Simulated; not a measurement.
# Cu2Br2, a composed functional: a self-consistent calculation at fixed positions

Program: an electronic-structure code (development build), plane waves with its own PAW datasets. The cell is a known structure type with other elements put in, at an estimated volume. It was generated, and needn't be a real material.

## Input

Lengths are in Å, energies in eV and positions fractional. Keys for the starting density, mixing and convergence are left out.

```yaml
crystal:
  lattice:
    - [2.96211732, 2.1713969, 0.0]
    - [2.96211732, -2.1713969, 0.0]
    - [1.0599099, 0.0, -6.41039773]
  atoms:
    - { symbol: Cu, position: [0.5, 0.0, 0.0], spin: 1.0 }
    - { symbol: Cu, position: [0.0, 0.5, 0.5], spin: 1.0 }
    - { symbol: Br, position: [0.9286, 0.0714, 0.25] }
    - { symbol: Br, position: [0.0714, 0.9286, 0.75] }
kpoints:
  mp_grid: { grid: [3, 3, 2], shift: [0, 0, 0] }
magnetization:
  spin_polarized: true
scf:
  occupations: { method: fermi_dirac, width: 0.0401 }
hamiltonian:
  pseudopotentials: { kind: paw }
  xc: { exchange: pbe, correlation: pbe, exx: { coeff: 0.225 } }
basis:
  ecutwfc: 420
```

## Result

The hybrid ran on the mesh above. Its free energy and density were then corrected to a 5×5×3 mesh, by adding the change that a PBE run showed between the two meshes.

- Free energy: -18819.0978 eV per cell, -4704.7744 eV per atom (its zero depends on the PAW datasets)
- Valence electrons: 52
- k-points at the start of the run: 8
- Spin: collinear, with every site's spin moment under 0.01 μB

Electrons near each atom are the smooth valence density's integral over a sphere (radii in Å: Cu 1.40, Br 1.40). The spheres may overlap, only waves up to 11 Å⁻¹ are summed, and the values aren't ionic charges.

| Atom | Electrons |
|---|---|
| Cu 1 | 18.46 |
| Cu 2 | 18.46 |
| Br 3 | 6.27 |
| Br 4 | 6.27 |

Long-wave Fourier components of the smooth valence density, as the integral over the cell of the density times exp(-iG·r), in electrons:

| h k l | d, Å | Re | Im |
|---|---|---|---|
| 0 1 0 | 3.486 | 6.55 | 0.00 |
| 1 0 0 | 3.486 | 6.55 | 0.00 |
| 0 0 2 | 3.205 | 23.6 | 0.00 |
| 0 1 1 | 3.196 | 27.3 | 0.00 |
| 1 0 1 | 3.196 | -27.3 | 0.00 |
| 0 1 -1 | 2.945 | 31.4 | 0.00 |
| 1 0 -1 | 2.945 | -31.4 | 0.00 |
| 1 1 0 | 2.922 | -23.5 | 0.00 |
| 0 1 2 | 2.483 | -3.29 | 0.00 |
| 1 0 2 | 2.483 | -3.29 | 0.00 |
| 1 1 2 | 2.360 | -29.0 | 0.00 |
| 0 1 -2 | 2.253 | -2.30 | 0.00 |
| 1 0 -2 | 2.253 | -2.30 | 0.00 |
| 1 -1 0 | 2.171 | -23.2 | 0.00 |

This state isn't known to be the ground state.
